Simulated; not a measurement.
# Ag4Y2, LDA: a self-consistent calculation at fixed positions

Program: an electronic-structure code (development build), plane waves with its own PAW datasets. The cell is a known structure type with other elements put in, at an estimated volume, with no exact symmetry. It was generated, and needn't be a real material.

## Input

Lengths are in Å, energies in eV and positions fractional. Keys for the starting density, mixing and convergence are left out.

```yaml
crystal:
  lattice:
    - [4.21116855, -0.00838626, 0.0055915]
    - [2.12075326, -7.54273294, 0.01414069]
    - [-0.0054683, 0.00613396, -4.1145731]
  atoms:
    - { symbol: Ag, position: [0.460356, 0.134774, 0.736239] }
    - { symbol: Ag, position: [0.582088, 0.842742, 0.265548] }
    - { symbol: "Y", position: [0.081838, 0.791189, 0.764292] }
    - { symbol: "Y", position: [0.892566, 0.195375, 0.220826] }
    - { symbol: Ag, position: [0.756838, 0.498588, 0.738206] }
    - { symbol: Ag, position: [0.262988, 0.488744, 0.255607] }
kpoints:
  mp_grid: { grid: [5, 3, 5], shift: [0.0, 0.0, 0.0] }
magnetization:
  spin_polarized: false
scf:
  occupations: { method: fermi_dirac }
hamiltonian:
  pseudopotentials: { kind: paw }
  xc: lda
basis:
  ecutwfc: 420
```

## Result

- Free energy: -37324.4646 eV per cell, -6220.7441 eV per atom (its zero depends on the PAW datasets)
- Energy extrapolated to zero smearing: -37324.3877 eV per cell
- Valence electrons: 98
- k-points at the start of the run: 38
- Spin: not polarised

Electrons near each atom are the smooth valence density's integral over a sphere (radii in Å: Ag 1.40, Y 1.40). The spheres may overlap, only waves up to 11 Å⁻¹ are summed, and the values aren't ionic charges.

| Atom | Electrons |
|---|---|
| Ag 1 | 18.13 |
| Ag 2 | 18.12 |
| Y 3 | 8.87 |
| Y 4 | 8.86 |
| Ag 5 | 18.07 |
| Ag 6 | 18.07 |

Long-wave Fourier components of the smooth valence density, as the integral over the cell of the density times exp(-iG·r), in electrons:

| h k l | d, Å | Re | Im |
|---|---|---|---|
| 0 1 0 | 7.538 | -8.26 | 0.35 |
| 0 0 1 | 4.114 | -2.52 | 0.08 |
| 1 1 0 | 4.060 | -15.4 | 3.00 |
| 1 0 0 | 4.052 | -16.7 | 4.71 |
| 0 2 0 | 3.769 | 10.7 | 0.33 |
| 0 1 -1 | 3.616 | -9.17 | -1.85 |
| 0 1 1 | 3.607 | 10.2 | 0.38 |
| 1 2 0 | 3.234 | -6.07 | -0.67 |
| 1 -1 0 | 3.221 | -8.88 | 1.20 |
| 1 1 -1 | 2.895 | -2.88 | 0.74 |
| 1 0 -1 | 2.889 | 13.0 | -1.26 |
| 1 1 1 | 2.885 | 8.93 | -0.21 |
| 1 0 1 | 2.884 | -6.75 | 0.34 |
| 0 2 -1 | 2.784 | -20.5 | -3.27 |

This state isn't known to be the ground state.
